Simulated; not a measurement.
# Y2Be2O7, a composed functional: a self-consistent calculation at fixed positions

Program: an electronic-structure code (development build), plane waves with its own PAW datasets. The cell is a known structure type with other elements put in, then strained and with its atoms displaced. It was generated, and needn't be a real material.

## Input

Lengths are in Å, energies in eV and positions fractional. Keys for the starting density, mixing and convergence are left out.

```yaml
crystal:
  lattice:
    - [3.334276, 4.385864, -0.029025]
    - [3.330206, -4.382745, -0.023913]
    - [0.9658, 0.003071, -4.569733]
  atoms:
    - { symbol: "Y", position: [0.305637, 0.694947, 0.998762] }
    - { symbol: "Y", position: [0.692358, 0.307228, 0.004619] }
    - { symbol: Be, position: [0.222264, 0.22155, 0.589334] }
    - { symbol: Be, position: [0.785599, 0.780098, 0.408959] }
    - { symbol: O, position: [0.004563, 0.994034, 0.495703] }
    - { symbol: O, position: [0.374092, 0.371947, 0.293521] }
    - { symbol: O, position: [0.617694, 0.621754, 0.714924] }
    - { symbol: O, position: [0.383334, 0.078792, 0.7763] }
    - { symbol: O, position: [0.909089, 0.612301, 0.222486] }
    - { symbol: O, position: [0.614909, 0.917048, 0.222435] }
    - { symbol: O, position: [0.084191, 0.387115, 0.77572] }
kpoints:
  mp_grid: { grid: [4, 4, 4], shift: [0.5, 0.0, 0.0] }
magnetization:
  spin_polarized: false
scf:
  occupations: { method: fermi_dirac }
  lower_state_search: "off"
hamiltonian:
  pseudopotentials: { kind: paw }
  xc:
    exchange: { pbe: { weight: 1.0, kappa: 0.983, mu: 0.19 } }
    correlation: { pbe: { weight: 1.0, beta: 0.0645 } }
basis:
  ecutwfc: 420
```

## Result

- Free energy: -11816.2552 eV per cell, -1074.2050 eV per atom (its zero depends on the PAW datasets)
- Energy extrapolated to zero smearing: -11816.0290 eV per cell
- Valence electrons: 68
- k-points at the start of the run: 32
- Spin: not polarised

Electrons near each atom are the smooth valence density's integral over a sphere (radii in Å: Y 1.40, Be 1.31, O 0.95). The spheres may overlap, only waves up to 11 Å⁻¹ are summed, and the values aren't ionic charges.

| Atom | Electrons |
|---|---|
| Y 1 | 9.20 |
| Y 2 | 9.20 |
| Be 3 | 5.13 |
| Be 4 | 5.07 |
| O 5 | 5.53 |
| O 6 | 5.66 |
| O 7 | 5.64 |
| O 8 | 5.66 |
| O 9 | 5.67 |
| O 10 | 5.65 |
| O 11 | 5.65 |

Long-wave Fourier components of the smooth valence density, as its integral over the cell times exp(-iG·r), in electrons:

| h k l | d, Å | Re | Im |
|---|---|---|---|
| 1 0 0 | 5.228 | -6.52 | -0.26 |
| 0 1 0 | 5.225 | -6.27 | 0.20 |
| 0 0 1 | 4.562 | 8.97 | -0.22 |
| 1 -1 0 | 4.384 | 0.01 | -0.51 |
| 1 0 1 | 3.776 | -1.73 | 0.25 |
| 0 1 1 | 3.772 | -2.75 | -0.04 |
| 1 1 0 | 3.255 | -3.51 | -0.30 |
| 0 1 -1 | 3.177 | -11.4 | 0.31 |
| 1 0 -1 | 3.176 | -12.5 | 0.56 |
| 1 -1 1 | 3.163 | -17.8 | -0.04 |
| 1 -1 -1 | 3.159 | -16.9 | 0.41 |
| 1 1 1 | 2.968 | 16.1 | -0.13 |
| 2 -1 0 | 2.667 | 5.04 | -0.35 |
| 1 -2 0 | 2.666 | 4.76 | -0.26 |

This state isn't known to be the ground state.
